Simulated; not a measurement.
# NaPd2Ga2, a composed functional +U: a self-consistent calculation at fixed positions

Program: an electronic-structure code (development build), plane waves with its own PAW datasets. The cell is a known structure type with other elements put in, then strained and with its atoms displaced. It was generated, and needn't be a real material.

## Input

Lengths are in Å, energies in eV and positions fractional. Keys for the starting density, mixing and convergence are left out.

```yaml
crystal:
  lattice:
    - [-0.038518, 4.193571, 0.044897]
    - [4.111078, -0.038518, 0.119287]
    - [1.888989, 2.022089, -5.193473]
  atoms:
    - { symbol: Na, position: [0.025996, 0.01334, 0.982114] }
    - { symbol: Pd, position: [0.737772, 0.223799, 0.510996] }
    - { symbol: Pd, position: [0.239851, 0.746888, 0.493353] }
    - { symbol: Ga, position: [0.342373, 0.386099, 0.243109] }
    - { symbol: Ga, position: [0.57721, 0.600558, 0.786658] }
kpoints:
  mp_grid: { grid: [5, 5, 4], shift: [0.0, 0.0, 0.0] }
magnetization:
  spin_polarized: false
scf:
  occupations: { method: gaussian, width: 0.0136 }
  lower_state_search: "off"
hamiltonian:
  pseudopotentials: { kind: paw }
  xc: { exchange: r2scan, correlation: pbe }
  hubbard:
    projectors: all-electron-ortho-atomic
    sites: [{ species: Pd, l: d, u_eff: 2.01 }]
basis:
  ecutwfc: 500
```

## Result

- Free energy: -23039.4774 eV per cell, -4607.8955 eV per atom (its zero depends on the PAW datasets)
- Energy extrapolated to zero smearing: -23039.4773 eV per cell
- Valence electrons: 71
- k-points at the start of the run: 51
- Spin: not polarised

Electrons near each atom are the smooth valence density's integral over a sphere (radii in Å: Na 1.40, Pd 1.40, Ga 1.40). The spheres may overlap, only waves up to 11 Å⁻¹ are summed, and the values aren't ionic charges.

| Atom | Electrons |
|---|---|
| Na 1 | 8.31 |
| Pd 2 | 17.45 |
| Pd 3 | 17.48 |
| Ga 4 | 12.33 |
| Ga 5 | 12.19 |

Eigenvalues of the Hubbard occupation matrices (for one spin):

- Pd 2 4d: 0.93 0.94 0.94 0.95 0.96
- Pd 3 4d: 0.93 0.94 0.94 0.95 0.96

Long-wave Fourier components of the smooth valence density, as its integral over the cell times exp(-iG·r), in electrons:

| h k l | d, Å | Re | Im |
|---|---|---|---|
| 0 0 1 | 5.268 | -20.1 | 1.02 |
| 1 0 0 | 3.925 | -7.71 | -5.01 |
| 0 1 0 | 3.902 | -6.75 | -1.10 |
| 1 0 1 | 3.866 | -9.58 | -2.95 |
| 0 1 1 | 3.753 | -7.84 | 0.92 |
| 1 -1 0 | 2.962 | 1.09 | 3.78 |
| 1 1 1 | 2.905 | 1.46 | -0.69 |
| 0 1 -1 | 2.748 | 12.2 | -0.37 |
| 1 0 -1 | 2.722 | 16.5 | 1.65 |
| 1 0 2 | 2.663 | 17.4 | 1.06 |
| 0 0 2 | 2.634 | 11.0 | 3.84 |
| 1 -1 1 | 2.611 | 30.1 | -0.15 |
| 1 1 0 | 2.606 | 28.9 | 2.58 |
| 0 1 2 | 2.596 | 14.9 | -0.58 |

This state isn't known to be the ground state.
